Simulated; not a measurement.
# Pd4Eu2, r2SCAN: a self-consistent calculation at fixed positions

Program: an electronic-structure code (development build), plane waves with its own PAW datasets. The cell is a known structure type with other elements put in, at an estimated volume. It was generated, and needn't be a real material.

## Input

Lengths are in Å, energies in eV and positions fractional. Keys for the starting density, mixing and convergence are left out.

```yaml
crystal:
  lattice:
    - [0.0, 3.869987, 3.869987]
    - [3.869987, 0.0, 3.869987]
    - [3.869987, 3.869987, 0.0]
  atoms:
    - { symbol: Pd, position: [0.625, 0.625, 0.625] }
    - { symbol: Pd, position: [0.125, 0.625, 0.625] }
    - { symbol: Pd, position: [0.625, 0.625, 0.125] }
    - { symbol: Pd, position: [0.625, 0.125, 0.625] }
    - { symbol: Eu, position: [0.0, 0.0, 0.0] }
    - { symbol: Eu, position: [0.25, 0.25, 0.25] }
kpoints:
  mp_grid: { grid: [4, 4, 4], shift: [0.0, 0.0, 0.0] }
magnetization:
  spin_polarized: false
scf:
  occupations: { method: fermi_dirac }
  lower_state_search: standard
hamiltonian:
  pseudopotentials: { kind: paw }
  xc: r2scan
basis:
  ecutwfc: 500
```

## Result

- Free energy: -45493.3396 eV per cell, -7582.2233 eV per atom (its zero depends on the PAW datasets)
- Energy extrapolated to zero smearing: -45493.1913 eV per cell
- Valence electrons: 106
- k-points at the start of the run: 36 (the crystal's symmetry wasn't imposed)
- Spin: not polarised

Electrons near each atom are the smooth valence density's integral over a sphere (radii in Å: Pd 1.40, Eu 1.40). The spheres may overlap, only waves up to 11 Å⁻¹ are summed, and the values aren't ionic charges.

| Atom | Electrons |
|---|---|
| Pd 1 | 17.39 |
| Pd 2 | 17.39 |
| Pd 3 | 17.39 |
| Pd 4 | 17.39 |
| Eu 5 | 14.75 |
| Eu 6 | 14.75 |

Long-wave Fourier components of the smooth valence density, as its integral over the cell times exp(-iG·r), in electrons:

| h k l | d, Å | Re | Im |
|---|---|---|---|
| 0 1 0 | 4.469 | -8.18 | 8.18 |
| 1 0 0 | 4.469 | -8.18 | 8.18 |
| 0 0 1 | 4.469 | -8.18 | 8.18 |
| 1 1 1 | 4.469 | -8.18 | -8.18 |
| 0 1 -1 | 2.736 | 17.5 | 0.00 |
| 1 0 -1 | 2.736 | 17.5 | 0.00 |
| 1 -1 0 | 2.736 | 17.5 | 0.00 |
| 1 1 2 | 2.736 | 17.5 | 0.00 |
| 1 2 1 | 2.736 | 17.5 | 0.00 |
| 2 1 1 | 2.736 | 17.5 | 0.00 |
| 0 2 1 | 2.334 | 20.3 | 20.3 |
| 1 1 -1 | 2.334 | 20.3 | -20.3 |
| 1 2 0 | 2.334 | 20.3 | 20.3 |
| 1 -1 1 | 2.334 | 20.3 | -20.3 |

This state isn't known to be the ground state.
